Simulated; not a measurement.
# MnNbTe6, PBE: a self-consistent calculation at fixed positions

Program: an electronic-structure code (development build), plane waves with its own PAW datasets. The cell is a known structure type with other elements put in, then strained and with its atoms displaced. It was generated, and needn't be a real material.

## Input

Lengths are in Å, energies in eV and positions fractional. Keys for the starting density, mixing and convergence are left out.

```yaml
crystal:
  lattice:
    - [7.197367, -0.006665, 0.007287]
    - [-3.604455, 6.211879, -0.002245]
    - [0.010343, -4.137587, 6.393852]
  atoms:
    - { symbol: Mn, position: [0.474297, 0.998239, 0.515688] }
    - { symbol: Nb, position: [0.989246, 0.997147, 0.995856] }
    - { symbol: Te, position: [0.319729, 0.445518, 0.231159] }
    - { symbol: Te, position: [0.766927, 0.102755, 0.241115] }
    - { symbol: Te, position: [0.124173, 0.874696, 0.246897] }
    - { symbol: Te, position: [0.687202, 0.567463, 0.767326] }
    - { symbol: Te, position: [0.25238, 0.953254, 0.793674] }
    - { symbol: Te, position: [0.873698, 0.121583, 0.744439] }
kpoints:
  mp_grid: { grid: [3, 4, 3], shift: [0.5, 0.5, 0.5] }
magnetization:
  spin_polarized: false
scf:
  occupations: { method: fermi_dirac }
  lower_state_search: "off"
hamiltonian:
  pseudopotentials: { kind: paw }
  xc: pbe
basis:
  ecutwfc: 420
```

## Result

- Free energy: -50326.1341 eV per cell, -6290.7668 eV per atom (its zero depends on the PAW datasets)
- Energy extrapolated to zero smearing: -50325.9539 eV per cell
- Valence electrons: 124
- k-points at the start of the run: 18
- Spin: not polarised

Electrons near each atom are the smooth valence density's integral over a sphere (radii in Å: Mn 1.40, Nb 1.40, Te 1.40). The spheres may overlap, only waves up to 11 Å⁻¹ are summed, and the values aren't ionic charges.

| Atom | Electrons |
|---|---|
| Mn 1 | 14.06 |
| Nb 2 | 11.98 |
| Te 3 | 14.10 |
| Te 4 | 14.06 |
| Te 5 | 13.99 |
| Te 6 | 14.21 |
| Te 7 | 14.13 |
| Te 8 | 14.00 |

Long-wave Fourier components of the smooth valence density, as its integral over the cell times exp(-iG·r), in electrons:

| h k l | d, Å | Re | Im |
|---|---|---|---|
| 0 0 1 | 6.395 | 4.96 | 1.12 |
| 1 -1 0 | 5.924 | 6.10 | -2.37 |
| 1 0 0 | 5.922 | 6.99 | -1.10 |
| 0 1 -1 | 5.906 | 1.52 | -2.67 |
| 1 -1 1 | 5.229 | 38.9 | 1.51 |
| 1 0 -1 | 5.215 | 38.2 | 1.59 |
| 0 1 0 | 5.213 | 40.6 | -2.55 |
| 1 0 1 | 3.802 | 4.78 | -2.32 |
| 1 -1 -1 | 3.798 | 7.46 | -2.61 |
| 0 1 -2 | 3.795 | 10.8 | 1.07 |
| 2 -1 0 | 3.599 | -8.67 | 3.35 |
| 1 -2 1 | 3.591 | 4.17 | 1.99 |
| 1 1 -1 | 3.585 | -18.6 | 7.14 |
| 1 -1 2 | 3.269 | -0.42 | -0.46 |

This state isn't known to be the ground state.
